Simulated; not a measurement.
# Gd2V2O8, r2SCAN: a self-consistent calculation at fixed positions

Program: an electronic-structure code (development build), plane waves with its own PAW datasets. The cell matches entry 4341676 of the Crystallography Open Database, at 1.000 times its volume per atom.

## Input

Lengths are in Å, energies in eV and positions fractional. Keys for the starting density, mixing and convergence are left out.

```yaml
crystal:
  lattice:
    - [-3.6115, 3.6115, 3.1868]
    - [3.6115, -3.6115, 3.1868]
    - [3.6115, 3.6115, -3.1868]
  atoms:
    - { symbol: Gd, position: [0.0, 0.0, 0.0] }
    - { symbol: Gd, position: [0.75, 0.25, 0.5] }
    - { symbol: V, position: [0.5, 0.5, 0.0] }
    - { symbol: V, position: [0.25, 0.75, 0.5] }
    - { symbol: O, position: [0.5057, 0.3521, 0.1536] }
    - { symbol: O, position: [0.1021, 0.4485, 0.3464] }
    - { symbol: O, position: [0.1985, 0.3521, 0.8464] }
    - { symbol: O, position: [0.1021, 0.7557, 0.6536] }
    - { symbol: O, position: [0.2443, 0.8979, 0.3464] }
    - { symbol: O, position: [0.6479, 0.4943, 0.8464] }
    - { symbol: O, position: [0.5515, 0.8979, 0.6536] }
    - { symbol: O, position: [0.6479, 0.8015, 0.1536] }
kpoints:
  mp_grid: { grid: [4, 4, 4], shift: [0.5, 0.5, 0.5] }
magnetization:
  spin_polarized: false
scf:
  occupations: { method: fermi_dirac }
  lower_state_search: standard
hamiltonian:
  pseudopotentials: { kind: paw }
  xc: r2scan
basis:
  ecutwfc: 500
```

## Result

- Free energy: -29057.9365 eV per cell, -2421.4947 eV per atom (its zero depends on the PAW datasets)
- Energy extrapolated to zero smearing: -29057.7738 eV per cell
- Valence electrons: 110
- k-points at the start of the run: 32 (the crystal's symmetry wasn't imposed)
- Spin: not polarised

Electrons near each atom are the smooth valence density's integral over a sphere (radii in Å: Gd 1.40, V 1.40, O 0.95). The spheres may overlap, only waves up to 11 Å⁻¹ are summed, and the values aren't ionic charges.

| Atom | Electrons |
|---|---|
| Gd 1 | 15.53 |
| Gd 2 | 15.53 |
| V 3 | 19.85 |
| V 4 | 19.85 |
| O 5 | 6.14 |
| O 6 | 6.14 |
| O 7 | 6.14 |
| O 8 | 6.14 |
| O 9 | 6.14 |
| O 10 | 6.14 |
| O 11 | 6.14 |
| O 12 | 6.14 |

Long-wave Fourier components of the smooth valence density, as its integral over the cell times exp(-iG·r), in electrons:

| h k l | d, Å | Re | Im |
|---|---|---|---|
| 0 0 1 | 5.107 | 0.00 | -0.02 |
| 1 0 -1 | 4.779 | -3.15 | 3.15 |
| 0 1 0 | 4.779 | -3.14 | 3.14 |
| 0 1 -1 | 4.779 | -3.14 | -3.14 |
| 1 0 0 | 4.779 | -3.15 | -3.15 |
| 1 -1 -1 | 3.611 | 55.2 | 0.00 |
| 1 -1 1 | 3.611 | 55.2 | 0.00 |
| 2 -1 -1 | 2.881 | -5.63 | -5.63 |
| 0 1 1 | 2.881 | -5.64 | -5.64 |
| 0 1 -2 | 2.881 | -5.64 | 5.64 |
| 1 0 1 | 2.881 | -5.62 | 5.62 |
| 1 0 -2 | 2.881 | -5.62 | -5.62 |
| 1 -2 0 | 2.881 | -5.63 | 5.63 |
| 1 -2 1 | 2.881 | -5.63 | -5.63 |

This state isn't known to be the ground state.
